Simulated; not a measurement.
# Se8Cu4Ce4, PBE: a self-consistent calculation at fixed positions

Program: an electronic-structure code (development build), plane waves with its own PAW datasets. The cell is strained, with displaced atoms. It was generated, and needn't be a real material.

## Input

Lengths are in Å, energies in eV and positions fractional. Keys for the starting density, mixing and convergence are left out.

```yaml
crystal:
  lattice:
    - [6.640704, 0.001422, 0.006217]
    - [0.001583, 7.392019, -0.007302]
    - [-0.898628, -0.007083, 6.962014]
  atoms:
    - { symbol: Se, position: [0.591241, 0.27583, 0.002198] }
    - { symbol: Se, position: [0.419248, 0.773028, 0.496068] }
    - { symbol: Se, position: [0.412269, 0.717397, 0.009287] }
    - { symbol: Se, position: [0.581483, 0.218367, 0.499181] }
    - { symbol: Se, position: [0.094184, 0.387348, 0.28146] }
    - { symbol: Se, position: [0.899602, 0.885696, 0.208081] }
    - { symbol: Se, position: [0.902303, 0.615182, 0.721563] }
    - { symbol: Se, position: [0.088142, 0.111145, 0.778677] }
    - { symbol: Cu, position: [0.071215, 0.674361, 0.048411] }
    - { symbol: Cu, position: [0.928365, 0.172961, 0.449717] }
    - { symbol: Cu, position: [0.927045, 0.34417, 0.945264] }
    - { symbol: Cu, position: [0.072011, 0.850629, 0.564854] }
    - { symbol: Ce, position: [0.309727, 0.047762, 0.208746] }
    - { symbol: Ce, position: [0.691233, 0.548453, 0.29335] }
    - { symbol: Ce, position: [0.701147, 0.944875, 0.804914] }
    - { symbol: Ce, position: [0.312701, 0.442795, 0.703932] }
kpoints:
  mp_grid: { grid: [3, 3, 3], shift: [0.5, 0.0, 0.5] }
magnetization:
  spin_polarized: false
scf:
  occupations: { method: fermi_dirac }
  lower_state_search: "off"
hamiltonian:
  pseudopotentials: { kind: paw }
  xc: pbe
basis:
  ecutwfc: 420
```

## Result

- Free energy: -96574.5131 eV per cell, -6035.9071 eV per atom (its zero depends on the PAW datasets)
- Energy extrapolated to zero smearing: -96573.9306 eV per cell
- Valence electrons: 252
- k-points at the start of the run: 14
- Spin: not polarised

Electrons near each atom are the smooth valence density's integral over a sphere (radii in Å: Se 1.40, Cu 1.40, Ce 1.40). The spheres may overlap, only waves up to 11 Å⁻¹ are summed, and the values aren't ionic charges.

| Atom | Electrons |
|---|---|
| Se 1 | 15.24 |
| Se 2 | 15.21 |
| Se 3 | 15.24 |
| Se 4 | 15.23 |
| Se 5 | 15.20 |
| Se 6 | 15.21 |
| Se 7 | 15.21 |
| Se 8 | 15.24 |
| Cu 9 | 18.76 |
| Cu 10 | 18.69 |
| Cu 11 | 18.67 |
| Cu 12 | 18.60 |
| Ce 13 | 9.35 |
| Ce 14 | 9.36 |
| Ce 15 | 9.35 |
| Ce 16 | 9.34 |

Long-wave Fourier components of the smooth valence density, as its integral over the cell times exp(-iG·r), in electrons:

| h k l | d, Å | Re | Im |
|---|---|---|---|
| 0 1 0 | 7.392 | 0.60 | 0.01 |
| 0 0 1 | 6.963 | 1.81 | 0.72 |
| 1 0 0 | 6.587 | 48.7 | 1.99 |
| 1 0 -1 | 5.121 | 2.44 | -2.34 |
| 0 1 -1 | 5.073 | -25.5 | 2.88 |
| 0 1 1 | 5.063 | -25.7 | 5.16 |
| 1 1 0 | 4.918 | 24.7 | -1.21 |
| 1 -1 0 | 4.917 | -21.5 | -0.46 |
| 1 0 1 | 4.508 | 1.52 | 5.69 |
| 1 1 -1 | 4.213 | -16.6 | 2.59 |
| 1 -1 -1 | 4.206 | -22.5 | -4.75 |
| 1 -1 1 | 3.850 | -11.9 | 0.05 |
| 1 1 1 | 3.846 | -13.2 | 5.37 |
| 0 2 0 | 3.696 | -48.4 | 2.64 |

This state isn't known to be the ground state.
